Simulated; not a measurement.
# Hg4Ca2, r2SCAN: a self-consistent calculation at fixed positions

Program: an electronic-structure code (development build), plane waves with its own PAW datasets. The cell is a known structure type with other elements put in, then strained and with its atoms displaced. It was generated, and needn't be a real material.

## Input

Lengths are in Å, energies in eV and positions fractional. Keys for the starting density, mixing and convergence are left out.

```yaml
crystal:
  lattice:
    - [-2.451255, 3.792332, 4.193463]
    - [4.904346, -0.002819, 0.00363]
    - [2.446858, 3.760404, -4.167016]
  atoms:
    - { symbol: Hg, position: [0.16575, 0.260176, 0.848125] }
    - { symbol: Hg, position: [0.594753, 0.146164, 0.274111] }
    - { symbol: Hg, position: [0.846465, 0.915628, 0.053918] }
    - { symbol: Hg, position: [0.363354, 0.849778, 0.680431] }
    - { symbol: Ca, position: [0.816449, 0.557059, 0.772977] }
    - { symbol: Ca, position: [0.199018, 0.458627, 0.320707] }
kpoints:
  mp_grid: { grid: [3, 4, 3], shift: [0.5, 0.0, 0.0] }
magnetization:
  spin_polarized: false
scf:
  occupations: { method: fermi_dirac }
  lower_state_search: "off"
hamiltonian:
  pseudopotentials: { kind: paw }
  xc: r2scan
basis:
  ecutwfc: 500
```

## Result

- Free energy: -58955.0479 eV per cell, -9825.8413 eV per atom (its zero depends on the PAW datasets)
- Energy extrapolated to zero smearing: -58954.9993 eV per cell
- Valence electrons: 100
- k-points at the start of the run: 19
- Spin: not polarised

Electrons near each atom are the smooth valence density's integral over a sphere (radii in Å: Hg 1.40, Ca 1.40). The spheres may overlap, only waves up to 11 Å⁻¹ are summed, and the values aren't ionic charges.

| Atom | Electrons |
|---|---|
| Hg 1 | 19.06 |
| Hg 2 | 18.63 |
| Hg 3 | 18.95 |
| Hg 4 | 18.75 |
| Ca 5 | 8.45 |
| Ca 6 | 8.36 |

Long-wave Fourier components of the smooth valence density, as the integral over the cell of the density times exp(-iG·r), in electrons:

| h k l | d, Å | Re | Im |
|---|---|---|---|
| 1 0 0 | 5.625 | -1.27 | -4.37 |
| 0 0 1 | 5.586 | 14.1 | 7.64 |
| 0 1 0 | 4.233 | 17.7 | -6.81 |
| 1 -1 -1 | 4.228 | 27.5 | 1.00 |
| 1 0 -1 | 4.182 | -3.55 | 3.99 |
| 1 -1 0 | 4.115 | -4.11 | 11.5 |
| 0 1 1 | 4.111 | -3.65 | -10.5 |
| 1 0 1 | 3.776 | 38.7 | 18.6 |
| 1 1 0 | 2.939 | -14.7 | 7.70 |
| 2 -1 -1 | 2.937 | -0.14 | -0.82 |
| 0 1 -1 | 2.929 | 16.5 | 2.27 |
| 1 -1 -2 | 2.924 | 28.6 | -1.56 |
| 2 -1 0 | 2.823 | 42.1 | 11.1 |
| 1 1 1 | 2.822 | 32.4 | 1.84 |

This state isn't known to be the ground state.
